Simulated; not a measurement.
# SnK2I6, r2SCANh: a self-consistent calculation at fixed positions

Program: an electronic-structure code (development build), plane waves with its own PAW datasets. The cell is a known structure type with other elements put in, then strained and with its atoms displaced. It was generated, and needn't be a real material.

## Input

Lengths are in Å, energies in eV and positions fractional. Keys for the starting density, mixing and convergence are left out.

```yaml
crystal:
  lattice:
    - [-0.127803, 5.749337, 5.789721]
    - [5.544108, 0.026429, 5.635489]
    - [5.649471, 5.700468, -0.078933]
  atoms:
    - { symbol: Sn, position: [0.024624, 0.004779, 0.999481] }
    - { symbol: K, position: [0.248924, 0.262937, 0.224617] }
    - { symbol: K, position: [0.744379, 0.727927, 0.765815] }
    - { symbol: I, position: [0.738164, 0.245427, 0.259626] }
    - { symbol: I, position: [0.247421, 0.739827, 0.253048] }
    - { symbol: I, position: [0.223117, 0.742398, 0.761106] }
    - { symbol: I, position: [0.752229, 0.242971, 0.754887] }
    - { symbol: I, position: [0.231929, 0.275981, 0.729716] }
    - { symbol: I, position: [0.762605, 0.760451, 0.226632] }
kpoints:
  mp_grid: { grid: [2, 2, 2], shift: [0, 0, 0] }
magnetization:
  spin_polarized: false
scf:
  occupations: { method: fermi_dirac }
hamiltonian:
  pseudopotentials: { kind: paw }
  xc: r2scanh
basis:
  ecutwfc: 500
```

## Result

The hybrid ran on the mesh above. Its free energy and density were then corrected to a 3×3×3 mesh, by adding the change that an r2SCAN run showed between the two meshes.

- Free energy: -54300.1673 eV per cell, -6033.3519 eV per atom (its zero depends on the PAW datasets)
- Valence electrons: 134
- k-points at the start of the run: 8
- Spin: not polarised

Electrons near each atom are the smooth valence density's integral over a sphere (radii in Å: Sn 1.40, K 1.40, I 1.40). The spheres may overlap, only waves up to 11 Å⁻¹ are summed, and the values aren't ionic charges.

| Atom | Electrons |
|---|---|
| Sn 1 | 12.09 |
| K 2 | 7.77 |
| K 3 | 7.77 |
| I 4 | 15.12 |
| I 5 | 15.13 |
| I 6 | 15.12 |
| I 7 | 15.12 |
| I 8 | 15.12 |
| I 9 | 15.12 |

Long-wave Fourier components of the smooth valence density, as its integral over the cell times exp(-iG·r), in electrons:

| h k l | d, Å | Re | Im |
|---|---|---|---|
| 1 0 0 | 6.717 | 16.6 | -1.42 |
| 0 0 1 | 6.642 | 14.7 | 0.14 |
| 1 1 1 | 6.520 | 12.3 | -2.00 |
| 0 1 0 | 6.480 | 8.32 | -0.25 |
| 1 1 0 | 5.748 | 25.7 | 6.18 |
| 1 0 1 | 5.711 | 25.4 | 4.26 |
| 0 1 1 | 5.657 | 25.8 | 1.11 |
| 1 0 -1 | 4.117 | -2.44 | -2.73 |
| 2 1 1 | 4.078 | -3.94 | 1.07 |
| 1 -1 0 | 4.026 | -3.42 | 1.12 |
| 0 1 -1 | 4.025 | -2.61 | 6.47 |
| 1 1 2 | 4.012 | -3.63 | 3.06 |
| 1 2 1 | 3.952 | -3.06 | -0.15 |
| 2 1 0 | 3.513 | 10.0 | -1.90 |

This state isn't known to be the ground state.
